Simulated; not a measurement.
# Pd2YbSi2, PBE: a self-consistent calculation at fixed positions

Program: an electronic-structure code (development build), plane waves with its own PAW datasets. The cell matches entry 1539165 of the Crystallography Open Database, at 0.999 times its volume per atom.

## Input

Lengths are in Å, energies in eV and positions fractional. Keys for the starting density, mixing and convergence are left out.

```yaml
crystal:
  lattice:
    - [-2.04430362, 2.04430362, 4.92532222]
    - [2.04430362, -2.04430362, 4.92532222]
    - [2.04430362, 2.04430362, -4.92532222]
  atoms:
    - { symbol: Pd, position: [0.75, 0.25, 0.5], spin: 1.0 }
    - { symbol: Pd, position: [0.25, 0.75, 0.5], spin: 1.0 }
    - { symbol: Yb, position: [0.0, 0.0, 0.0], spin: 1.0 }
    - { symbol: Si, position: [0.375, 0.375, 0.0] }
    - { symbol: Si, position: [0.625, 0.625, 0.0] }
kpoints:
  mp_grid: { grid: [5, 5, 6], shift: [0.0, 0.0, 0.5] }
magnetization:
  spin_polarized: true
scf:
  occupations: { method: fermi_dirac, width: 0.0473 }
hamiltonian:
  pseudopotentials: { kind: paw }
  xc: pbe
basis:
  ecutwfc: 420
```

## Result

- Free energy: -29016.3136 eV per cell, -5803.2627 eV per atom (its zero depends on the PAW datasets)
- Energy extrapolated to zero smearing: -29016.2962 eV per cell
- Valence electrons: 68
- k-points at the start of the run: 45
- Spin: collinear, with every site's spin moment under 0.01 μB

Electrons near each atom are the smooth valence density's integral over a sphere (radii in Å: Pd 1.40, Yb 1.40, Si 1.40). The spheres may overlap, only waves up to 11 Å⁻¹ are summed, and the values aren't ionic charges.

| Atom | Electrons |
|---|---|
| Pd 1 | 17.70 |
| Pd 2 | 17.70 |
| Yb 3 | 22.04 |
| Si 4 | 3.82 |
| Si 5 | 3.82 |

Long-wave Fourier components of the smooth valence density, as its integral over the cell times exp(-iG·r), in electrons:

| h k l | d, Å | Re | Im |
|---|---|---|---|
| 1 1 -1 | 4.925 | -9.91 | 0.00 |
| 0 1 0 | 3.776 | 15.9 | 0.00 |
| 0 1 -1 | 3.776 | 15.9 | 0.00 |
| 1 0 0 | 3.776 | 15.9 | 0.00 |
| 1 0 -1 | 3.776 | 15.9 | 0.00 |
| 0 0 1 | 2.891 | -4.64 | 0.00 |
| 1 -1 0 | 2.891 | -4.65 | 0.00 |
| 2 1 -2 | 2.560 | 15.6 | 0.00 |
| 1 2 -2 | 2.560 | 15.6 | 0.00 |
| 1 2 -1 | 2.560 | 15.6 | 0.00 |
| 2 1 -1 | 2.560 | 15.6 | 0.00 |
| 0 2 -1 | 2.493 | 34.1 | 0.00 |
| 1 1 0 | 2.493 | 34.1 | 0.00 |
| 1 1 -2 | 2.493 | 34.1 | 0.00 |

This state isn't known to be the ground state.
